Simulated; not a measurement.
# Eu2Pd2Ge2, PBE: a self-consistent calculation at fixed positions

Program: an electronic-structure code (development build), plane waves with its own PAW datasets. The cell is a known structure type with other elements put in, at an estimated volume. It was generated, and needn't be a real material.

## Input

Lengths are in Å, energies in eV and positions fractional. Keys for the starting density, mixing and convergence are left out.

```yaml
crystal:
  lattice:
    - [-2.256378, 3.614815, 3.864925]
    - [4.512757, 0.0, 0.0]
    - [2.256378, 3.614815, -3.864925]
  atoms:
    - { symbol: Eu, position: [0.2064, 0.7064, 0.7936] }
    - { symbol: Eu, position: [0.62735, 0.62735, 0.37265] }
    - { symbol: Pd, position: [0.21675, 0.00243, 0.21189] }
    - { symbol: Pd, position: [0.78811, 0.00243, 0.78325] }
    - { symbol: Ge, position: [0.64588, 0.33353, 0.97882] }
    - { symbol: Ge, position: [0.02118, 0.33353, 0.35412] }
kpoints:
  mp_grid: { grid: [4, 5, 4], shift: [0.0, 0.0, 0.0] }
magnetization:
  spin_polarized: false
scf:
  occupations: { method: gaussian, width: 0.0465 }
  lower_state_search: "off"
hamiltonian:
  pseudopotentials: { kind: paw }
  xc: pbe
basis:
  ecutwfc: 420
```

## Result

- Free energy: -40060.0337 eV per cell, -6676.6723 eV per atom (its zero depends on the PAW datasets)
- Energy extrapolated to zero smearing: -40060.0044 eV per cell
- Valence electrons: 98
- k-points at the start of the run: 27
- Spin: not polarised

Electrons near each atom are the smooth valence density's integral over a sphere (radii in Å: Eu 1.40, Pd 1.40, Ge 1.40). The spheres may overlap, only waves up to 11 Å⁻¹ are summed, and the values aren't ionic charges.

| Atom | Electrons |
|---|---|
| Eu 1 | 14.74 |
| Eu 2 | 14.80 |
| Pd 3 | 17.34 |
| Pd 4 | 17.34 |
| Ge 5 | 13.00 |
| Ge 6 | 13.00 |

Long-wave Fourier components of the smooth valence density, as its integral over the cell times exp(-iG·r), in electrons:

| h k l | d, Å | Re | Im |
|---|---|---|---|
| 0 0 1 | 5.280 | 5.75 | -4.65 |
| 1 0 0 | 5.280 | 5.75 | 4.65 |
| 0 1 0 | 3.897 | 5.26 | 0.21 |
| 1 -1 -1 | 3.897 | 5.26 | 0.21 |
| 1 0 -1 | 3.865 | 6.26 | 0.43 |
| 1 -1 0 | 3.828 | -2.31 | 0.00 |
| 0 1 1 | 3.828 | -2.31 | 0.00 |
| 1 0 1 | 3.615 | -16.8 | 0.00 |
| 0 1 -1 | 2.720 | 15.4 | -10.3 |
| 1 1 0 | 2.720 | 15.4 | -10.3 |
| 1 -1 -2 | 2.720 | 15.4 | -10.3 |
| 2 -1 -1 | 2.720 | 15.4 | -10.3 |
| 1 -1 1 | 2.650 | -20.6 | -25.6 |
| 0 1 2 | 2.650 | -20.6 | -25.6 |

A later search on this cell and these settings reached a state 6.9 meV per atom lower, so the state above isn't the ground state.
